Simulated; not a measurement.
# Sn6Nb3, a composed functional: a self-consistent calculation at fixed positions

Program: an electronic-structure code (development build), plane waves with its own PAW datasets. The cell is a known structure type with other elements put in, at an estimated volume. It was generated, and needn't be a real material.

## Input

Lengths are in Å, energies in eV and positions fractional. Keys for the starting density, mixing and convergence are left out.

```yaml
crystal:
  lattice:
    - [5.47376095, 0.0, 0.0]
    - [-2.73687997, 4.74042091, 0.0]
    - [0.0, 0.0, 7.52328098]
  atoms:
    - { symbol: Sn, position: [0.167, 0.334, 0.0] }
    - { symbol: Sn, position: [0.833, 0.167, 0.66667] }
    - { symbol: Sn, position: [0.666, 0.833, 0.33333] }
    - { symbol: Sn, position: [0.833, 0.666, 0.0] }
    - { symbol: Sn, position: [0.167, 0.833, 0.66667] }
    - { symbol: Sn, position: [0.334, 0.167, 0.33333] }
    - { symbol: Nb, position: [0.5, 0.0, 0.0] }
    - { symbol: Nb, position: [0.5, 0.5, 0.66667] }
    - { symbol: Nb, position: [0.0, 0.5, 0.33333] }
kpoints:
  mp_grid: { grid: [4, 4, 3], shift: [0.0, 0.0, 0.5] }
magnetization:
  spin_polarized: false
scf:
  occupations: { method: fermi_dirac }
  lower_state_search: "off"
hamiltonian:
  pseudopotentials: { kind: paw }
  xc: { exchange: r2scan, correlation: pbe }
basis:
  ecutwfc: 500
```

## Result

- Free energy: -49919.5831 eV per cell, -5546.6203 eV per atom (its zero depends on the PAW datasets)
- Energy extrapolated to zero smearing: -49919.5193 eV per cell
- Valence electrons: 123
- k-points at the start of the run: 8
- Spin: not polarised

Electrons near each atom are the smooth valence density's integral over a sphere (radii in Å: Sn 1.40, Nb 1.40). The spheres may overlap, only waves up to 11 Å⁻¹ are summed, and the values aren't ionic charges.

| Atom | Electrons |
|---|---|
| Sn 1 | 12.32 |
| Sn 2 | 12.32 |
| Sn 3 | 12.32 |
| Sn 4 | 12.32 |
| Sn 5 | 12.32 |
| Sn 6 | 12.32 |
| Nb 7 | 11.12 |
| Nb 8 | 11.12 |
| Nb 9 | 11.12 |

Long-wave Fourier components of the smooth valence density, as its integral over the cell times exp(-iG·r), in electrons:

| h k l | d, Å | Re | Im |
|---|---|---|---|
| 0 1 0 | 4.740 | 1.04 | 0.00 |
| 1 0 0 | 4.740 | 1.04 | 0.00 |
| 1 -1 0 | 4.740 | 1.04 | 0.00 |
| 0 1 1 | 4.011 | -2.49 | 0.00 |
| 0 1 -1 | 4.011 | -2.49 | 0.00 |
| 1 0 1 | 4.011 | 1.24 | 2.15 |
| 1 0 -1 | 4.011 | 1.24 | -2.15 |
| 1 -1 1 | 4.011 | 1.24 | -2.15 |
| 1 -1 -1 | 4.011 | 1.24 | 2.15 |
| 0 1 2 | 2.947 | -2.95 | 0.00 |
| 0 1 -2 | 2.947 | -2.95 | 0.00 |
| 1 0 2 | 2.947 | 1.47 | -2.55 |
| 1 0 -2 | 2.947 | 1.47 | 2.55 |
| 1 -1 2 | 2.947 | 1.47 | 2.55 |

This state isn't known to be the ground state.
